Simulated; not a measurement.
# S3Pt2Rb4, PBE: a self-consistent calculation at fixed positions

Program: an electronic-structure code (development build), plane waves with its own PAW datasets. The cell is a crystal's, with a point defect. It was generated, and needn't be a real material.

## Input

Lengths are in Å, energies in eV and positions fractional. Keys for the starting density, mixing and convergence are left out.

```yaml
crystal:
  lattice:
    - [0.015749, -0.033429, 7.166449]
    - [4.896572, -3.65785, 1.819117]
    - [4.915453, 3.666559, 1.785459]
  atoms:
    - { symbol: S, position: [0.251703, 0.804758, 0.208798] }
    - { symbol: S, position: [0.763071, 0.774246, 0.192816] }
    - { symbol: S, position: [0.285482, 0.223346, 0.760285] }
    - { symbol: Pt, position: [0.030494, 0.993817, 0.990345] }
    - { symbol: Pt, position: [0.485778, 0.987877, 0.017833] }
    - { symbol: Rb, position: [0.417865, 0.684211, 0.690333] }
    - { symbol: Rb, position: [0.914393, 0.695866, 0.704625] }
    - { symbol: Rb, position: [0.087813, 0.338083, 0.335213] }
    - { symbol: Rb, position: [0.596703, 0.304386, 0.341532] }
kpoints:
  mp_grid: { grid: [3, 3, 3], shift: [0.5, 0.0, 0.0] }
magnetization:
  spin_polarized: false
scf:
  occupations: { method: fermi_dirac, width: 0.1008 }
  lower_state_search: "off"
hamiltonian:
  pseudopotentials: { kind: paw }
  xc: pbe
total_charge: -1
basis:
  ecutwfc: 420
```

## Result

- Free energy: -40818.3461 eV per cell, -4535.3718 eV per atom (its zero depends on the PAW datasets)
- Energy extrapolated to zero smearing: -40818.2890 eV per cell
- Valence electrons: 91
- k-points at the start of the run: 14
- Spin: not polarised

Electrons near each atom are the smooth valence density's integral over a sphere (radii in Å: S 1.32, Pt 1.40, Rb 1.40). The spheres may overlap, only waves up to 11 Å⁻¹ are summed, and the values aren't ionic charges.

| Atom | Electrons |
|---|---|
| S 1 | 5.81 |
| S 2 | 5.43 |
| S 3 | 5.48 |
| Pt 4 | 17.09 |
| Pt 5 | 17.27 |
| Rb 6 | 7.51 |
| Rb 7 | 7.51 |
| Rb 8 | 7.51 |
| Rb 9 | 7.52 |

Long-wave Fourier components of the smooth valence density, as its integral over the cell times exp(-iG·r), in electrons:

| h k l | d, Å | Re | Im |
|---|---|---|---|
| 1 0 0 | 6.721 | -0.83 | -9.12 |
| 0 0 1 | 5.882 | 22.7 | -3.90 |
| 0 1 0 | 5.853 | 23.4 | 6.89 |
| 1 1 0 | 4.977 | -4.95 | -3.74 |
| 1 0 1 | 4.943 | 4.76 | -2.81 |
| 0 1 1 | 4.902 | 26.5 | 4.44 |
| 1 1 1 | 4.840 | -1.67 | -6.21 |
| 1 0 -1 | 4.044 | -3.18 | -4.53 |
| 1 -1 0 | 4.007 | 2.43 | -5.35 |
| 0 1 -1 | 3.662 | 36.1 | 6.39 |
| 1 -1 -1 | 3.434 | 0.02 | -9.96 |
| 2 1 1 | 3.370 | 21.1 | -1.80 |
| 2 0 0 | 3.361 | 22.2 | -0.81 |
| 2 1 0 | 3.230 | 3.08 | -2.28 |

This state isn't known to be the ground state.
